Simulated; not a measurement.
# Cu5Sc5, a composed functional: a self-consistent calculation at fixed positions

Program: an electronic-structure code (development build), plane waves with its own PAW datasets. The cell is a known structure type with other elements put in, then strained and with its atoms displaced. It was generated, and needn't be a real material.

## Input

Lengths are in Å, energies in eV and positions fractional. Keys for the starting density, mixing and convergence are left out.

```yaml
crystal:
  lattice:
    - [0.028573, 4.45297, -0.010378]
    - [5.38884, -2.200805, 3.804184]
    - [5.427501, 2.269638, -3.819366]
  atoms:
    - { symbol: Cu, position: [0.999563, 0.00844, 0.005041] }
    - { symbol: Cu, position: [0.007898, 0.289585, 0.246089] }
    - { symbol: Cu, position: [0.928682, 0.751802, 0.775385] }
    - { symbol: Cu, position: [0.307875, 0.414012, 0.786688] }
    - { symbol: Cu, position: [0.653519, 0.530032, 0.2088] }
    - { symbol: Sc, position: [0.984101, 0.506903, 0.483906] }
    - { symbol: Sc, position: [0.743435, 0.846629, 0.431882] }
    - { symbol: Sc, position: [0.299318, 0.188538, 0.528658] }
    - { symbol: Sc, position: [0.399489, 0.772844, 0.964338] }
    - { symbol: Sc, position: [0.57949, 0.241875, 0.996945] }
kpoints:
  mp_grid: { grid: [5, 3, 3], shift: [0.5, 0.5, 0.5] }
magnetization:
  spin_polarized: false
scf:
  occupations: { method: fermi_dirac }
  lower_state_search: "off"
hamiltonian:
  pseudopotentials: { kind: paw }
  xc: { exchange: b88, correlation: none }
basis:
  ecutwfc: 420
```

## Result

- Free energy: -43564.6638 eV per cell, -4356.4664 eV per atom (its zero depends on the PAW datasets)
- Energy extrapolated to zero smearing: -43564.4903 eV per cell
- Valence electrons: 150
- k-points at the start of the run: 23
- Spin: not polarised

Electrons near each atom are the smooth valence density's integral over a sphere (radii in Å: Cu 1.40, Sc 1.40). The spheres may overlap, only waves up to 11 Å⁻¹ are summed, and the values aren't ionic charges.

| Atom | Electrons |
|---|---|
| Cu 1 | 18.64 |
| Cu 2 | 18.67 |
| Cu 3 | 18.63 |
| Cu 4 | 18.62 |
| Cu 5 | 18.65 |
| Sc 6 | 9.65 |
| Sc 7 | 9.47 |
| Sc 8 | 9.57 |
| Sc 9 | 9.55 |
| Sc 10 | 9.60 |

Long-wave Fourier components of the smooth valence density, as its integral over the cell times exp(-iG·r), in electrons:

| h k l | d, Å | Re | Im |
|---|---|---|---|
| 0 0 1 | 6.233 | 21.0 | -1.58 |
| 0 1 0 | 6.218 | -17.8 | -6.89 |
| 0 1 1 | 5.408 | -7.22 | 6.63 |
| 1 0 1 | 4.136 | 22.8 | -1.84 |
| 1 -1 0 | 4.099 | 39.8 | -1.61 |
| 1 -1 1 | 3.851 | 21.0 | 7.85 |
| 1 0 0 | 3.836 | 23.8 | 4.67 |
| 0 1 -1 | 3.807 | 29.0 | -4.26 |
| 0 1 2 | 3.262 | 32.9 | 3.20 |
| 0 2 1 | 3.255 | -3.78 | -10.0 |
| 1 0 2 | 3.156 | -2.35 | -1.14 |
| 1 1 1 | 3.143 | -13.9 | -9.37 |
| 1 -2 0 | 3.119 | -11.3 | -1.47 |
| 0 0 2 | 3.117 | -11.3 | 9.20 |

This state isn't known to be the ground state.
